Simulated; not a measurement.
# Hf2Si2Se2, PBE: a self-consistent calculation at fixed positions

Program: an electronic-structure code (development build), plane waves with its own PAW datasets. The cell is strained, with displaced atoms. It was generated, and needn't be a real material.

## Input

Lengths are in Å, energies in eV and positions fractional. Keys for the starting density, mixing and convergence are left out.

```yaml
crystal:
  lattice:
    - [3.664607, -0.004614, -0.015882]
    - [-0.004614, 3.660724, -0.021971]
    - [-0.036401, -0.050358, 8.27276]
  atoms:
    - { symbol: Hf, position: [0.989547, 0.513535, 0.267109] }
    - { symbol: Hf, position: [0.504439, 0.995371, 0.743091] }
    - { symbol: Si, position: [0.981277, 0.989582, 0.997459] }
    - { symbol: Si, position: [0.503363, 0.478746, 0.00456] }
    - { symbol: Se, position: [0.0082, 0.50928, 0.613086] }
    - { symbol: Se, position: [0.497168, 0.989735, 0.38888] }
kpoints:
  mp_grid: { grid: [5, 5, 2], shift: [0.0, 0.0, 0.5] }
magnetization:
  spin_polarized: false
scf:
  occupations: { method: fermi_dirac }
  lower_state_search: "off"
hamiltonian:
  pseudopotentials: { kind: paw }
  xc: pbe
basis:
  ecutwfc: 420
```

## Result

- Free energy: -43658.2104 eV per cell, -7276.3684 eV per atom (its zero depends on the PAW datasets)
- Energy extrapolated to zero smearing: -43658.1812 eV per cell
- Valence electrons: 92
- k-points at the start of the run: 25
- Spin: not polarised

Electrons near each atom are the smooth valence density's integral over a sphere (radii in Å: Hf 1.40, Si 1.40, Se 1.40). The spheres may overlap, only waves up to 11 Å⁻¹ are summed, and the values aren't ionic charges.

| Atom | Electrons |
|---|---|
| Hf 1 | 23.95 |
| Hf 2 | 23.96 |
| Si 3 | 3.49 |
| Si 4 | 3.49 |
| Se 5 | 15.21 |
| Se 6 | 15.22 |

Long-wave Fourier components of the smooth valence density, as its integral over the cell times exp(-iG·r), in electrons:

| h k l | d, Å | Re | Im |
|---|---|---|---|
| 0 0 1 | 8.272 | -19.8 | 0.22 |
| 0 0 2 | 4.136 | -32.3 | 2.50 |
| 1 0 0 | 3.664 | -0.07 | 1.24 |
| 0 1 0 | 3.660 | 0.08 | 3.62 |
| 0 1 -1 | 3.362 | 0.03 | -23.4 |
| 1 0 -1 | 3.361 | -2.05 | 22.6 |
| 1 0 1 | 3.340 | -0.14 | -21.1 |
| 0 1 1 | 3.333 | 2.17 | 20.5 |
| 0 1 -2 | 2.758 | 0.21 | -17.2 |
| 0 0 3 | 2.757 | 19.3 | -0.91 |
| 1 0 -2 | 2.755 | 0.63 | 13.9 |
| 1 0 2 | 2.731 | -0.46 | -16.8 |
| 0 1 2 | 2.725 | -0.41 | 13.7 |
| 1 -1 0 | 2.593 | -49.4 | -1.14 |

This state isn't known to be the ground state.
